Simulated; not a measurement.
# PrSi2Co2, LDA: a self-consistent calculation at fixed positions

Program: an electronic-structure code (development build), plane waves with its own PAW datasets. The cell is a known structure type with other elements put in, at an estimated volume. It was generated, and needn't be a real material.

## Input

Lengths are in Å, energies in eV and positions fractional. Keys for the starting density, mixing and convergence are left out.

```yaml
crystal:
  lattice:
    - [0.0, 3.991382, 0.0]
    - [3.991382, 0.0, 0.0]
    - [1.995691, 1.995691, -4.976075]
  atoms:
    - { symbol: Pr, position: [0.0, 0.0, 0.0] }
    - { symbol: Si, position: [0.3648, 0.3648, 0.2704] }
    - { symbol: Si, position: [0.6352, 0.6352, 0.7296] }
    - { symbol: Co, position: [0.75, 0.25, 0.5] }
    - { symbol: Co, position: [0.25, 0.75, 0.5] }
kpoints:
  mp_grid: { grid: [5, 5, 4], shift: [0.5, 0.5, 0.5] }
magnetization:
  spin_polarized: false
scf:
  occupations: { method: fermi_dirac }
  lower_state_search: "off"
hamiltonian:
  pseudopotentials: { kind: paw }
  xc: lda
basis:
  ecutwfc: 420
```

## Result

- Free energy: -18098.5014 eV per cell, -3619.7003 eV per atom (its zero depends on the PAW datasets)
- Energy extrapolated to zero smearing: -18098.2562 eV per cell
- Valence electrons: 55
- k-points at the start of the run: 30
- Spin: not polarised

Electrons near each atom are the smooth valence density's integral over a sphere (radii in Å: Pr 1.40, Si 1.40, Co 1.39). The spheres may overlap, only waves up to 11 Å⁻¹ are summed, and the values aren't ionic charges.

| Atom | Electrons |
|---|---|
| Pr 1 | 10.44 |
| Si 2 | 3.70 |
| Si 3 | 3.70 |
| Co 4 | 16.98 |
| Co 5 | 16.98 |

Long-wave Fourier components of the smooth valence density, as its integral over the cell times exp(-iG·r), in electrons:

| h k l | d, Å | Re | Im |
|---|---|---|---|
| 0 0 1 | 4.976 | -21.7 | 0.00 |
| 0 1 0 | 3.705 | 4.95 | 0.00 |
| 0 1 1 | 3.705 | 4.95 | 0.00 |
| 1 0 0 | 3.705 | 4.95 | 0.00 |
| 1 0 1 | 3.705 | 4.95 | 0.00 |
| 1 1 1 | 2.822 | -17.7 | 0.00 |
| 1 -1 0 | 2.822 | -17.7 | 0.00 |
| 0 1 2 | 2.551 | 5.28 | 0.00 |
| 0 1 -1 | 2.551 | 5.28 | 0.00 |
| 1 0 2 | 2.551 | 5.28 | 0.00 |
| 1 0 -1 | 2.551 | 5.28 | 0.00 |
| 0 0 2 | 2.488 | 25.4 | 0.00 |
| 1 1 0 | 2.455 | 26.1 | 0.00 |
| 1 1 2 | 2.455 | 26.1 | 0.00 |

This state isn't known to be the ground state.
